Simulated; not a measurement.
# K5Pd4P4, r2SCAN: a self-consistent calculation at fixed positions

Program: an electronic-structure code (development build), plane waves with its own PAW datasets. The cell is a known structure type with other elements put in, at an estimated volume. It was generated, and needn't be a real material.

## Input

Lengths are in Å, energies in eV and positions fractional. Keys for the starting density, mixing and convergence are left out.

```yaml
crystal:
  lattice:
    - [0.0, 0.0, 4.170838]
    - [5.908974, -5.908974, 2.085419]
    - [5.908974, 5.908974, -2.085419]
  atoms:
    - { symbol: K, position: [0.0, 0.0, 0.0] }
    - { symbol: K, position: [0.37722, 0.93317, 0.68761] }
    - { symbol: K, position: [0.31039, 0.31239, 0.93317] }
    - { symbol: K, position: [0.62278, 0.06683, 0.31239] }
    - { symbol: K, position: [0.68961, 0.68761, 0.06683] }
    - { symbol: Pd, position: [0.11385, 0.2915, 0.5192] }
    - { symbol: Pd, position: [0.40535, 0.4808, 0.2915] }
    - { symbol: Pd, position: [0.88615, 0.7085, 0.4808] }
    - { symbol: Pd, position: [0.59465, 0.5192, 0.7085] }
    - { symbol: P, position: [0.2434, 0.8174, 0.3042] }
    - { symbol: P, position: [0.0608, 0.6958, 0.8174] }
    - { symbol: P, position: [0.7566, 0.1826, 0.6958] }
    - { symbol: P, position: [0.9392, 0.3042, 0.1826] }
kpoints:
  mp_grid: { grid: [5, 2, 2], shift: [0.5, 0.0, 0.0] }
magnetization:
  spin_polarized: false
scf:
  occupations: { method: fermi_dirac, width: 0.0219 }
  lower_state_search: "off"
hamiltonian:
  pseudopotentials: { kind: paw }
  xc: r2scan
basis:
  ecutwfc: 500
```

## Result

- Free energy: -38690.6847 eV per cell, -2976.2065 eV per atom (its zero depends on the PAW datasets)
- Energy extrapolated to zero smearing: -38690.6669 eV per cell
- Valence electrons: 137
- k-points at the start of the run: 12
- Spin: not polarised

Electrons near each atom are the smooth valence density's integral over a sphere (radii in Å: K 1.40, Pd 1.40, P 1.39). The spheres may overlap, only waves up to 11 Å⁻¹ are summed, and the values aren't ionic charges.

| Atom | Electrons |
|---|---|
| K 1 | 7.99 |
| K 2 | 7.96 |
| K 3 | 7.96 |
| K 4 | 7.96 |
| K 5 | 7.96 |
| Pd 6 | 16.99 |
| Pd 7 | 16.99 |
| Pd 8 | 16.99 |
| Pd 9 | 16.99 |
| P 10 | 4.31 |
| P 11 | 4.31 |
| P 12 | 4.31 |
| P 13 | 4.31 |

Long-wave Fourier components of the smooth valence density, as its integral over the cell times exp(-iG·r), in electrons:

| h k l | d, Å | Re | Im |
|---|---|---|---|
| 0 1 0 | 8.357 | -25.1 | 0.00 |
| 0 0 1 | 8.357 | -25.1 | 0.00 |
| 0 1 1 | 5.909 | 10.9 | 0.00 |
| 0 1 -1 | 5.909 | 10.9 | 0.00 |
| 0 2 0 | 4.178 | -0.15 | 0.00 |
| 0 0 2 | 4.178 | -0.15 | 0.00 |
| 1 1 0 | 3.933 | -3.54 | 0.00 |
| 1 0 0 | 3.933 | -3.54 | 0.00 |
| 1 0 -1 | 3.933 | -3.55 | 0.00 |
| 1 1 -1 | 3.933 | -3.55 | 0.00 |
| 0 2 -1 | 3.737 | 11.3 | 0.00 |
| 0 1 2 | 3.737 | 11.3 | 0.00 |
| 0 1 -2 | 3.737 | 10.5 | 0.00 |
| 0 2 1 | 3.737 | 10.5 | 0.00 |

This state isn't known to be the ground state.
